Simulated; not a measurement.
# Fe3Sn3Ru6, PBE: a self-consistent calculation at fixed positions

Program: an electronic-structure code (development build), plane waves with its own PAW datasets. The cell is a slab in vacuum. It was generated, and needn't be a real material.

## Input

Lengths are in Å, energies in eV and positions fractional. Keys for the starting density, mixing and convergence are left out.

```yaml
crystal:
  lattice:
    - [4.365563, 0.0, 0.0]
    - [-0.086076, -6.046078, 0.0]
    - [0.0, 0.0, 13.656377]
  atoms:
    - { symbol: Fe, position: [0.265897, 0.247863, 0.078563] }
    - { symbol: Fe, position: [0.759622, 0.765125, 0.226305] }
    - { symbol: Fe, position: [0.253952, 0.264518, 0.382665] }
    - { symbol: Sn, position: [0.247729, 0.759481, 0.077708] }
    - { symbol: Sn, position: [0.758674, 0.248695, 0.232828] }
    - { symbol: Sn, position: [0.249684, 0.762811, 0.38633] }
    - { symbol: Ru, position: [0.750556, 0.511254, 0.075006] }
    - { symbol: Ru, position: [0.26122, 0.013562, 0.234415] }
    - { symbol: Ru, position: [0.761991, 0.526865, 0.378786] }
    - { symbol: Ru, position: [0.759128, 0.006521, 0.077884] }
    - { symbol: Ru, position: [0.248888, 0.509894, 0.231453] }
    - { symbol: Ru, position: [0.766241, 0.019795, 0.389374] }
kpoints:
  mp_grid: { grid: [4, 3, 1], shift: [0.5, 0.0, 0.0] }
magnetization:
  spin_polarized: false
scf:
  occupations: { method: fermi_dirac }
  lower_state_search: "off"
hamiltonian:
  pseudopotentials: { kind: paw }
  xc: pbe
basis:
  ecutwfc: 420
```

## Result

- Free energy: -66776.8103 eV per cell, -5564.7342 eV per atom (its zero depends on the PAW datasets)
- Energy extrapolated to zero smearing: -66776.3884 eV per cell
- Valence electrons: 186
- k-points at the start of the run: 6
- Spin: not polarised

Electrons near each atom are the smooth valence density's integral over a sphere (radii in Å: Fe 1.40, Sn 1.40, Ru 1.40). The spheres may overlap, only waves up to 11 Å⁻¹ are summed, and the values aren't ionic charges.

| Atom | Electrons |
|---|---|
| Fe 1 | 15.59 |
| Fe 2 | 15.93 |
| Fe 3 | 15.63 |
| Sn 4 | 12.61 |
| Sn 5 | 12.84 |
| Sn 6 | 12.63 |
| Ru 7 | 15.09 |
| Ru 8 | 15.44 |
| Ru 9 | 15.18 |
| Ru 10 | 15.19 |
| Ru 11 | 15.36 |
| Ru 12 | 15.12 |

Long-wave Fourier components of the smooth valence density, as its integral over the cell times exp(-iG·r), in electrons:

| h k l | d, Å | Re | Im |
|---|---|---|---|
| 0 0 1 | 13.656 | 15.4 | -128 |
| 0 0 2 | 6.828 | -16.5 | -3.82 |
| 0 1 0 | 6.046 | 2.11 | -1.93 |
| 0 1 1 | 5.529 | -0.17 | -0.91 |
| 0 1 -1 | 5.529 | 0.67 | 1.51 |
| 0 0 3 | 4.552 | 16.8 | -43.4 |
| 0 1 2 | 4.527 | 2.15 | -4.80 |
| 0 1 -2 | 4.527 | -1.43 | -2.06 |
| 1 0 0 | 4.365 | 2.08 | 0.94 |
| 1 0 1 | 4.158 | -1.82 | -0.77 |
| 1 0 -1 | 4.158 | -1.53 | 2.44 |
| 1 0 2 | 3.678 | 0.21 | 3.21 |
| 1 0 -2 | 3.678 | -1.31 | -0.55 |
| 0 1 3 | 3.637 | -9.30 | -4.81 |

This state isn't known to be the ground state.
